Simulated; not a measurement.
# Tb2Er2O4, PBE: a self-consistent calculation at fixed positions

Program: an electronic-structure code (development build), plane waves with its own PAW datasets. The cell is a known structure type with other elements put in, then strained and with its atoms displaced. It was generated, and needn't be a real material.

## Input

Lengths are in Å, energies in eV and positions fractional. Keys for the starting density, mixing and convergence are left out.

```yaml
crystal:
  lattice:
    - [0.12153, 4.843003, 0.042238]
    - [4.77525, 0.12153, 0.130912]
    - [2.297337, 2.43353, -5.558343]
  atoms:
    - { symbol: Tb, position: [0.490977, 0.50539, 0.00403] }
    - { symbol: Tb, position: [0.238464, 0.748961, 0.498328] }
    - { symbol: Er, position: [0.994423, 0.992776, 0.008377] }
    - { symbol: Er, position: [0.752073, 0.247407, 0.503945] }
    - { symbol: O, position: [0.225045, 0.222784, 0.549573] }
    - { symbol: O, position: [0.97327, 0.469665, 0.055409] }
    - { symbol: O, position: [0.518575, 0.028028, 0.946045] }
    - { symbol: O, position: [0.771491, 0.779246, 0.445705] }
kpoints:
  mp_grid: { grid: [4, 4, 3], shift: [0.5, 0.0, 0.0] }
magnetization:
  spin_polarized: false
scf:
  occupations: { method: fermi_dirac, width: 0.0842 }
  lower_state_search: "off"
hamiltonian:
  pseudopotentials: { kind: paw }
  xc: pbe
basis:
  ecutwfc: 420
```

## Result

- Free energy: -46331.0621 eV per cell, -5791.3828 eV per atom (its zero depends on the PAW datasets)
- Energy extrapolated to zero smearing: -46330.0454 eV per cell
- Valence electrons: 106
- k-points at the start of the run: 24
- Spin: not polarised

Electrons near each atom are the smooth valence density's integral over a sphere (radii in Å: Tb 1.40, Er 1.40, O 0.95). The spheres may overlap, only waves up to 11 Å⁻¹ are summed, and the values aren't ionic charges.

| Atom | Electrons |
|---|---|
| Tb 1 | 16.97 |
| Tb 2 | 16.98 |
| Er 3 | 20.10 |
| Er 4 | 20.10 |
| O 5 | 5.62 |
| O 6 | 5.62 |
| O 7 | 5.62 |
| O 8 | 5.62 |

Long-wave Fourier components of the smooth valence density, as its integral over the cell times exp(-iG·r), in electrons:

| h k l | d, Å | Re | Im |
|---|---|---|---|
| 0 0 1 | 5.638 | -0.09 | -1.32 |
| 0 1 0 | 4.476 | 5.12 | -3.68 |
| 1 0 0 | 4.471 | 5.88 | 4.38 |
| 1 0 1 | 4.422 | 3.10 | -5.93 |
| 0 1 1 | 4.308 | 5.02 | 5.49 |
| 1 1 1 | 3.483 | 0.05 | -0.51 |
| 1 -1 0 | 3.313 | -0.02 | 0.60 |
| 1 1 0 | 3.032 | 35.7 | 2.11 |
| 0 1 -1 | 3.031 | -2.22 | -0.10 |
| 1 0 -1 | 2.990 | -1.94 | 1.67 |
| 1 0 2 | 2.946 | 0.55 | -3.01 |
| 1 1 2 | 2.899 | 34.7 | -0.68 |
| 1 -1 1 | 2.891 | 34.7 | -0.44 |
| 0 1 2 | 2.877 | -1.93 | 1.41 |

This state isn't known to be the ground state.
